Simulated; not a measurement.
# Ir4Ge4Sm2, PBE: a self-consistent calculation at fixed positions

Program: an electronic-structure code (development build), plane waves with its own PAW datasets. The cell is a known structure type with other elements put in, at an estimated volume. It was generated, and needn't be a real material.

## Input

Lengths are in Å, energies in eV and positions fractional. Keys for the starting density, mixing and convergence are left out.

```yaml
crystal:
  lattice:
    - [4.1624151, 0.0, 0.0]
    - [0.0, 4.1624151, 0.0]
    - [0.0, 0.0, 9.9053691]
  atoms:
    - { symbol: Ir, position: [0.0, 0.0, 0.0], spin: 1.0 }
    - { symbol: Ir, position: [0.5, 0.5, 0.0], spin: -1.0 }
    - { symbol: Ge, position: [0.0, 0.5, 0.86] }
    - { symbol: Ge, position: [0.5, 0.0, 0.14] }
    - { symbol: Sm, position: [0.0, 0.5, 0.26], spin: 5.0 }
    - { symbol: Sm, position: [0.5, 0.0, 0.74], spin: -5.0 }
    - { symbol: Ge, position: [0.0, 0.0, 0.5] }
    - { symbol: Ge, position: [0.5, 0.5, 0.5] }
    - { symbol: Ir, position: [0.0, 0.5, 0.63], spin: 1.0 }
    - { symbol: Ir, position: [0.5, 0.0, 0.37], spin: -1.0 }
kpoints:
  mp_grid: { grid: [4, 4, 2], shift: [0.5, 0.5, 0.5] }
magnetization:
  spin_polarized: true
scf:
  occupations: { method: fermi_dirac }
hamiltonian:
  pseudopotentials: { kind: paw }
  xc: pbe
basis:
  ecutwfc: 420
```

## Result

- Free energy: -81416.5426 eV per cell, -8141.6543 eV per atom (its zero depends on the PAW datasets)
- Energy extrapolated to zero smearing: -81416.2585 eV per cell
- Valence electrons: 156
- k-points at the start of the run: 16 (the crystal's symmetry wasn't imposed)
- Spin: collinear
- Total spin moment of the cell: about 0.0 μB

Electrons near each atom are the smooth valence density's integral over a sphere (radii in Å: Ir 1.40, Ge 1.40, Sm 1.40). The spheres may overlap, only waves up to 11 Å⁻¹ are summed, and the values aren't ionic charges. The spin moments are the program's own, from other spheres that don't overlap.

| Atom | Electrons | Spin moment, μB |
|---|---|---|
| Ir 1 | 16.18 | 0.00 |
| Ir 2 | 16.18 | 0.00 |
| Ge 3 | 13.66 | 0.01 |
| Ge 4 | 13.66 | -0.01 |
| Sm 5 | 13.82 | 5.46 |
| Sm 6 | 13.82 | -5.46 |
| Ge 7 | 13.54 | 0.00 |
| Ge 8 | 13.54 | 0.00 |
| Ir 9 | 16.49 | 0.03 |
| Ir 10 | 16.49 | -0.03 |

Long-wave Fourier components of the smooth valence density, as its integral over the cell times exp(-iG·r), in electrons:

| h k l | d, Å | Re | Im |
|---|---|---|---|
| 0 0 1 | 9.905 | -1.42 | 0.00 |
| 0 0 2 | 4.953 | 20.7 | 0.00 |
| 0 1 1 | 3.837 | 0.00 | -13.3 |
| 0 1 -1 | 3.837 | 0.00 | 13.3 |
| 1 0 1 | 3.837 | 0.00 | 13.3 |
| 1 0 -1 | 3.837 | 0.00 | -13.3 |
| 0 0 3 | 3.302 | 4.07 | 0.00 |
| 0 1 2 | 3.187 | 0.00 | -0.82 |
| 0 1 -2 | 3.187 | 0.00 | 0.82 |
| 1 0 2 | 3.187 | 0.00 | 0.82 |
| 1 0 -2 | 3.187 | 0.00 | -0.82 |
| 1 1 0 | 2.943 | -17.1 | 0.00 |
| 1 -1 0 | 2.943 | -17.1 | 0.00 |
| 1 1 1 | 2.821 | 1.96 | 0.00 |

This state isn't known to be the ground state. An open f shell has many self-consistent states, and a run often ends in a higher one.
